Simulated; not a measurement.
# O6Ga2In2, r2SCAN: a self-consistent calculation at fixed positions

Program: an electronic-structure code (development build), plane waves with its own PAW datasets. The cell is strained, with displaced atoms. It was generated, and needn't be a real material.

## Input

Lengths are in Å, energies in eV and positions fractional. Keys for the starting density, mixing and convergence are left out.

```yaml
crystal:
  lattice:
    - [1.62321, 2.830158, 0.000466]
    - [-1.590405, 2.811218, -0.029576]
    - [0.10927, -0.061129, 11.846852]
  atoms:
    - { symbol: O, position: [0.322532, 0.315774, 0.080119] }
    - { symbol: O, position: [0.62332, 0.69316, 0.584232] }
    - { symbol: O, position: [0.389729, 0.297074, 0.414501] }
    - { symbol: O, position: [0.678661, 0.650335, 0.923117] }
    - { symbol: O, position: [0.971753, 0.986233, 0.247771] }
    - { symbol: O, position: [0.943267, 0.005191, 0.742944] }
    - { symbol: Ga, position: [0.330772, 0.310228, 0.245392] }
    - { symbol: Ga, position: [0.705088, 0.630904, 0.759534] }
    - { symbol: In, position: [0.932676, 0.039883, 0.002041] }
    - { symbol: In, position: [0.990481, 0.017969, 0.489161] }
kpoints:
  mp_grid: { grid: [6, 6, 2], shift: [0.0, 0.0, 0.0] }
magnetization:
  spin_polarized: false
scf:
  occupations: { method: fermi_dirac }
  lower_state_search: "off"
hamiltonian:
  pseudopotentials: { kind: paw }
  xc: r2scan
basis:
  ecutwfc: 500
```

## Result

- Free energy: -22217.3835 eV per cell, -2221.7383 eV per atom (its zero depends on the PAW datasets)
- Energy extrapolated to zero smearing: -22217.3834 eV per cell
- Valence electrons: 88
- k-points at the start of the run: 40
- Spin: not polarised

Electrons near each atom are the smooth valence density's integral over a sphere (radii in Å: O 0.95, Ga 1.40, In 1.40). The spheres may overlap, only waves up to 11 Å⁻¹ are summed, and the values aren't ionic charges.

| Atom | Electrons |
|---|---|
| O 1 | 5.90 |
| O 2 | 5.76 |
| O 3 | 5.88 |
| O 4 | 5.90 |
| O 5 | 5.87 |
| O 6 | 5.88 |
| Ga 7 | 13.24 |
| Ga 8 | 13.36 |
| In 9 | 12.12 |
| In 10 | 11.94 |

Long-wave Fourier components of the smooth valence density, as the integral over the cell of the density times exp(-iG·r), in electrons:

| h k l | d, Å | Re | Im |
|---|---|---|---|
| 0 0 1 | 11.845 | 1.14 | -1.13 |
| 0 0 2 | 5.922 | -0.56 | 1.08 |
| 0 0 3 | 3.948 | -0.78 | -2.02 |
| 0 0 4 | 2.961 | 32.6 | 1.60 |
| 1 1 0 | 2.820 | 4.27 | 2.25 |
| 1 0 0 | 2.806 | 5.10 | 6.65 |
| 0 1 0 | 2.778 | 6.45 | -4.56 |
| 1 1 -1 | 2.750 | -23.1 | 0.02 |
| 1 0 1 | 2.737 | -21.8 | 3.67 |
| 1 1 1 | 2.737 | 19.2 | 1.54 |
| 1 0 -1 | 2.724 | 24.2 | 1.28 |
| 0 1 -1 | 2.717 | 19.3 | 2.57 |
| 0 1 1 | 2.692 | -23.3 | -4.68 |
| 1 1 -2 | 2.557 | 9.94 | -2.13 |

This state isn't known to be the ground state.
